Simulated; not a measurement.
# C6Rb6Pd3, a composed functional: a self-consistent calculation at fixed positions

Program: an electronic-structure code (development build), plane waves with its own PAW datasets. The cell is a slab in vacuum. It was generated, and needn't be a real material.

## Input

Lengths are in Å, energies in eV and positions fractional. Keys for the starting density, mixing and convergence are left out.

```yaml
crystal:
  lattice:
    - [5.361543, 0.0, 0.0]
    - [3.022498, 6.916442, 0.0]
    - [0.0, 0.0, 26.40257333]
  atoms:
    - { symbol: C, position: [0.937264, 0.311712, 0.32193832] }
    - { symbol: C, position: [0.671352, 0.877857, 0.45927816] }
    - { symbol: C, position: [0.397034, 0.440664, 0.58680584] }
    - { symbol: C, position: [0.885541, 0.436458, 0.35666342] }
    - { symbol: C, position: [0.589272, 0.015806, 0.49128867] }
    - { symbol: C, position: [0.306886, 0.581434, 0.61933435] }
    - { symbol: Rb, position: [0.126537, 0.958716, 0.39726359] }
    - { symbol: Rb, position: [0.838671, 0.534802, 0.52866134] }
    - { symbol: Rb, position: [0.578342, 0.090582, 0.66549922] }
    - { symbol: Rb, position: [0.415205, 0.36241, 0.41529095] }
    - { symbol: Rb, position: [0.141638, 0.92336, 0.54431798] }
    - { symbol: Rb, position: [0.862421, 0.495008, 0.67806168] }
    - { symbol: Pd, position: [0.768145, 0.662631, 0.40530392] }
    - { symbol: Pd, position: [0.490431, 0.22811, 0.53843709] }
    - { symbol: Pd, position: [0.223611, 0.785859, 0.67053426] }
kpoints:
  mp_grid: { grid: [4, 3, 1], shift: [0.0, 0.0, 0.0] }
magnetization:
  spin_polarized: false
scf:
  occupations: { method: fermi_dirac }
  lower_state_search: "off"
hamiltonian:
  pseudopotentials: { kind: paw }
  xc:
    exchange: { pbe: { weight: 1.0, kappa: 1.263, mu: 0.2185 } }
    correlation: lyp
efield:
  axis: 3
  dipole_correction: true
basis:
  ecutwfc: 420
```

## Result

- Free energy: -42060.7125 eV per cell, -2804.0475 eV per atom (its zero depends on the PAW datasets)
- Energy extrapolated to zero smearing: -42060.5565 eV per cell
- Valence electrons: 132
- k-points at the start of the run: 7
- Spin: not polarised

Electrons near each atom are the smooth valence density's integral over a sphere (radii in Å: C 1.06, Rb 1.40, Pd 1.40). The spheres may overlap, only waves up to 11 Å⁻¹ are summed, and the values aren't ionic charges.

| Atom | Electrons |
|---|---|
| C 1 | 3.99 |
| C 2 | 4.23 |
| C 3 | 4.23 |
| C 4 | 4.24 |
| C 5 | 4.34 |
| C 6 | 4.22 |
| Rb 7 | 7.46 |
| Rb 8 | 7.48 |
| Rb 9 | 7.46 |
| Rb 10 | 7.47 |
| Rb 11 | 7.48 |
| Rb 12 | 7.46 |
| Pd 13 | 17.42 |
| Pd 14 | 17.70 |
| Pd 15 | 17.34 |

Long-wave Fourier components of the smooth valence density, as its integral over the cell times exp(-iG·r), in electrons:

| h k l | d, Å | Re | Im |
|---|---|---|---|
| 0 0 1 | 26.403 | -99.4 | 16.5 |
| 0 0 2 | 13.201 | 30.8 | -10.9 |
| 0 0 3 | 8.801 | 17.8 | -10.6 |
| 0 1 0 | 6.916 | -7.22 | 8.73 |
| 0 1 1 | 6.691 | -1.69 | 2.38 |
| 0 1 -1 | 6.691 | 10.2 | -7.95 |
| 0 0 4 | 6.601 | -20.5 | 20.0 |
| 0 1 2 | 6.127 | 0.68 | -16.2 |
| 0 1 -2 | 6.127 | 4.24 | -3.35 |
| 0 1 3 | 5.438 | 11.3 | 21.5 |
| 0 1 -3 | 5.438 | -28.3 | 15.0 |
| 0 0 5 | 5.280 | -0.92 | -0.84 |
| 1 1 0 | 5.079 | -3.63 | 5.92 |
| 1 1 1 | 4.987 | -4.92 | 6.82 |

This state isn't known to be the ground state.
